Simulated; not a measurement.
# W2Cu2Ba4O12, PBE +U: a self-consistent calculation at fixed positions

Program: an electronic-structure code (development build), plane waves with its own PAW datasets. The cell is a known structure type with other elements put in, at an estimated volume. It was generated, and needn't be a real material.

## Input

Lengths are in Å, energies in eV and positions fractional. Keys for the starting density, mixing and convergence are left out.

```yaml
crystal:
  lattice:
    - [4.07932487, 8.15864973, 4.07932487]
    - [4.07932487, 0.0, 4.07932487]
    - [-4.07932487, 0.0, 4.07932487]
  atoms:
    - { symbol: W, position: [0.0, 0.0, 0.0], spin: 1.0 }
    - { symbol: W, position: [0.5, 0.0, 0.5], spin: -1.0 }
    - { symbol: Cu, position: [0.0, 0.5, 0.5], spin: 1.0 }
    - { symbol: Cu, position: [0.5, 0.5, 0.0], spin: -1.0 }
    - { symbol: Ba, position: [0.25, 0.25, 0.0] }
    - { symbol: Ba, position: [0.75, 0.25, 0.5] }
    - { symbol: Ba, position: [0.25, 0.75, 0.5] }
    - { symbol: Ba, position: [0.75, 0.75, 0.0] }
    - { symbol: O, position: [0.0, 0.23, 0.77] }
    - { symbol: O, position: [0.5, 0.23, 0.27] }
    - { symbol: O, position: [0.23, 0.77, 0.0] }
    - { symbol: O, position: [0.73, 0.77, 0.5] }
    - { symbol: O, position: [0.0, 0.77, 0.23] }
    - { symbol: O, position: [0.5, 0.77, 0.73] }
    - { symbol: O, position: [0.27, 0.23, 0.5] }
    - { symbol: O, position: [0.77, 0.23, 0.0] }
    - { symbol: O, position: [0.0, 0.23, 0.23] }
    - { symbol: O, position: [0.5, 0.23, 0.73] }
    - { symbol: O, position: [0.0, 0.77, 0.77] }
    - { symbol: O, position: [0.5, 0.77, 0.27] }
kpoints:
  mp_grid: { grid: [3, 4, 3], shift: [0.5, 0.0, 0.0] }
magnetization:
  spin_polarized: true
scf:
  occupations: { method: fermi_dirac }
hamiltonian:
  pseudopotentials: { kind: paw }
  xc: pbe
  hubbard:
    projectors: all-electron-ortho-atomic
    sites: [{ species: Cu, l: d, u_eff: 6.58 }]
basis:
  ecutwfc: 420
```

## Result

- Free energy: -64639.1205 eV per cell, -3231.9560 eV per atom (its zero depends on the PAW datasets)
- Energy extrapolated to zero smearing: -64639.1011 eV per cell
- Valence electrons: 178
- k-points at the start of the run: 19 (the crystal's symmetry wasn't imposed)
- Spin: collinear
- Total spin moment of the cell: about 0.0 μB

Electrons near each atom are the smooth valence density's integral over a sphere (radii in Å: W 1.40, Cu 1.40, Ba 1.40, O 0.95). The spheres may overlap, only waves up to 11 Å⁻¹ are summed, and the values aren't ionic charges. The spin moments are the program's own, from other spheres that don't overlap.

| Atom | Electrons | Spin moment, μB |
|---|---|---|
| W 1 | 14.02 | 0.01 |
| W 2 | 14.02 | -0.01 |
| Cu 3 | 18.26 | 0.70 |
| Cu 4 | 18.26 | -0.70 |
| Ba 5 | 7.38 | 0.00 |
| Ba 6 | 7.38 | 0.00 |
| Ba 7 | 7.38 | 0.00 |
| Ba 8 | 7.38 | 0.00 |
| O 9 | 5.75 | 0.03 |
| O 10 | 5.75 | -0.08 |
| O 11 | 5.75 | -0.02 |
| O 12 | 5.75 | 0.02 |
| O 13 | 5.75 | 0.03 |
| O 14 | 5.75 | -0.08 |
| O 15 | 5.75 | 0.02 |
| O 16 | 5.75 | -0.02 |
| O 17 | 5.75 | 0.08 |
| O 18 | 5.75 | -0.03 |
| O 19 | 5.75 | 0.08 |
| O 20 | 5.75 | -0.03 |

Long-wave Fourier components of the smooth valence density, as its integral over the cell times exp(-iG·r), in electrons:

| h k l | d, Å | Re | Im |
|---|---|---|---|
| 0 1 0 | 4.710 | -4.75 | 0.00 |
| 1 0 1 | 4.710 | -4.75 | 0.00 |
| 1 0 -1 | 4.710 | -4.75 | 0.00 |
| 2 1 0 | 4.710 | -4.75 | 0.00 |
| 1 1 1 | 4.079 | 50.9 | 0.00 |
| 1 1 -1 | 4.079 | 50.9 | 0.00 |
| 2 0 0 | 4.079 | 50.8 | 0.00 |
| 0 1 1 | 3.649 | 0.09 | 0.00 |
| 0 1 -1 | 3.649 | -0.09 | 0.00 |
| 2 1 1 | 3.649 | 0.09 | 0.00 |
| 2 1 -1 | 3.649 | -0.09 | 0.00 |
| 0 0 2 | 2.885 | 38.2 | 0.00 |
| 2 2 0 | 2.885 | 38.2 | 0.00 |
| 1 -1 1 | 2.885 | 38.1 | 0.00 |

This state isn't known to be the ground state.
